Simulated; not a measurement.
# Ni4Sn2Mn2, PBE: a self-consistent calculation at fixed positions

Program: an electronic-structure code (development build), plane waves with its own PAW datasets. The cell is strained, with displaced atoms. It was generated, and needn't be a real material.

## Input

Lengths are in Å, energies in eV and positions fractional. Keys for the starting density, mixing and convergence are left out.

```yaml
crystal:
  lattice:
    - [-2.965488, 5.880798, 2.858518]
    - [3.125054, -0.010444, 3.038972]
    - [3.127597, 3.027947, -0.012987]
  atoms:
    - { symbol: Ni, position: [0.158813, 0.456006, 0.198028] }
    - { symbol: Ni, position: [0.625949, 0.863603, 0.341389] }
    - { symbol: Ni, position: [0.388077, 0.085748, 0.752831] }
    - { symbol: Ni, position: [0.880221, 0.680771, 0.705708] }
    - { symbol: Sn, position: [0.239968, 0.762501, 0.518676] }
    - { symbol: Sn, position: [0.727689, 0.222368, 0.491691] }
    - { symbol: Mn, position: [0.979836, 0.009588, 0.979533] }
    - { symbol: Mn, position: [0.489539, 0.469801, 0.024748] }
kpoints:
  mp_grid: { grid: [3, 5, 5], shift: [0.0, 0.0, 0.0] }
magnetization:
  spin_polarized: false
scf:
  occupations: { method: fermi_dirac }
  lower_state_search: "off"
hamiltonian:
  pseudopotentials: { kind: paw }
  xc: pbe
basis:
  ecutwfc: 420
```

## Result

- Free energy: -43201.9062 eV per cell, -5400.2383 eV per atom (its zero depends on the PAW datasets)
- Energy extrapolated to zero smearing: -43201.6312 eV per cell
- Valence electrons: 130
- k-points at the start of the run: 38
- Spin: not polarised

Electrons near each atom are the smooth valence density's integral over a sphere (radii in Å: Ni 1.38, Sn 1.40, Mn 1.40). The spheres may overlap, only waves up to 11 Å⁻¹ are summed, and the values aren't ionic charges.

| Atom | Electrons |
|---|---|
| Ni 1 | 17.90 |
| Ni 2 | 18.11 |
| Ni 3 | 17.98 |
| Ni 4 | 17.86 |
| Sn 5 | 12.57 |
| Sn 6 | 12.71 |
| Mn 7 | 14.40 |
| Mn 8 | 14.64 |

Long-wave Fourier components of the smooth valence density, as its integral over the cell times exp(-iG·r), in electrons:

| h k l | d, Å | Re | Im |
|---|---|---|---|
| 1 0 0 | 6.780 | -4.32 | -0.81 |
| 0 1 1 | 3.743 | -11.8 | 1.21 |
| 0 1 0 | 3.676 | 4.54 | 10.3 |
| 1 0 1 | 3.666 | 3.97 | -8.33 |
| 0 0 1 | 3.534 | -2.90 | 2.87 |
| 1 -1 0 | 3.529 | 0.78 | 0.54 |
| 1 1 1 | 3.510 | 18.1 | -1.49 |
| 2 0 0 | 3.390 | 1.51 | 1.72 |
| 1 -1 -1 | 3.085 | -15.4 | -0.10 |
| 1 1 0 | 2.998 | -13.6 | 16.8 |
| 2 0 1 | 2.985 | -15.8 | 14.9 |
| 1 0 -1 | 2.781 | 6.78 | -13.8 |
| 2 -1 0 | 2.773 | 3.96 | 11.0 |
| 2 1 1 | 2.727 | 2.10 | -0.54 |

This state isn't known to be the ground state.
